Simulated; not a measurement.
# I6Y2, PBE: a self-consistent calculation at fixed positions

Program: an electronic-structure code (development build), plane waves with its own PAW datasets. The cell is strained, with displaced atoms. It was generated, and needn't be a real material.

## Input

Lengths are in Å, energies in eV and positions fractional. Keys for the starting density, mixing and convergence are left out.

```yaml
crystal:
  lattice:
    - [7.555939, -0.317023, 0.134371]
    - [-4.052519, 6.708151, 0.109988]
    - [-3.744563, 2.531922, 7.209945]
  atoms:
    - { symbol: I, position: [0.096974, 0.607593, 0.242258] }
    - { symbol: I, position: [0.399586, 0.208909, 0.247853] }
    - { symbol: I, position: [0.741542, 0.942314, 0.245395] }
    - { symbol: I, position: [0.917647, 0.448804, 0.748526] }
    - { symbol: I, position: [0.587484, 0.776919, 0.74684] }
    - { symbol: I, position: [0.327914, 0.116991, 0.739708] }
    - { symbol: "Y", position: [0.185684, 0.837191, 0.508212] }
    - { symbol: "Y", position: [0.813148, 0.144814, 0.505386] }
kpoints:
  mp_grid: { grid: [3, 3, 3], shift: [0.5, 0.0, 0.5] }
magnetization:
  spin_polarized: false
scf:
  occupations: { method: gaussian, width: 0.0174 }
  lower_state_search: "off"
hamiltonian:
  pseudopotentials: { kind: paw }
  xc: pbe
basis:
  ecutwfc: 420
```

## Result

- Free energy: -52784.8317 eV per cell, -6598.1040 eV per atom (its zero depends on the PAW datasets)
- Energy extrapolated to zero smearing: -52784.8317 eV per cell
- Valence electrons: 124
- k-points at the start of the run: 14
- Spin: not polarised

Electrons near each atom are the smooth valence density's integral over a sphere (radii in Å: I 1.40, Y 1.40). The spheres may overlap, only waves up to 11 Å⁻¹ are summed, and the values aren't ionic charges.

| Atom | Electrons |
|---|---|
| I 1 | 15.09 |
| I 2 | 15.18 |
| I 3 | 15.09 |
| I 4 | 15.13 |
| I 5 | 15.21 |
| I 6 | 15.09 |
| Y 7 | 8.82 |
| Y 8 | 8.74 |

Long-wave Fourier components of the smooth valence density, as the integral over the cell of the density times exp(-iG·r), in electrons:

| h k l | d, Å | Re | Im |
|---|---|---|---|
| 0 0 1 | 7.206 | -18.5 | 0.70 |
| 1 -1 -1 | 6.457 | 5.61 | 1.38 |
| 0 1 0 | 6.153 | 15.3 | 0.77 |
| 1 0 0 | 6.142 | -0.54 | -0.51 |
| 1 -1 0 | 5.757 | -19.2 | -3.70 |
| 0 1 1 | 5.729 | -10.1 | -5.89 |
| 1 0 -1 | 5.306 | -1.23 | 6.04 |
| 1 0 1 | 4.226 | -8.08 | -4.59 |
| 1 -1 -2 | 4.214 | 2.57 | 2.73 |
| 0 1 -1 | 4.053 | -8.35 | 5.48 |
| 1 -2 -1 | 3.914 | -17.1 | -5.24 |
| 2 -1 -1 | 3.766 | -14.9 | -1.21 |
| 0 1 2 | 3.700 | 3.12 | -1.14 |
| 1 -1 1 | 3.655 | 8.48 | -0.43 |

This state isn't known to be the ground state.
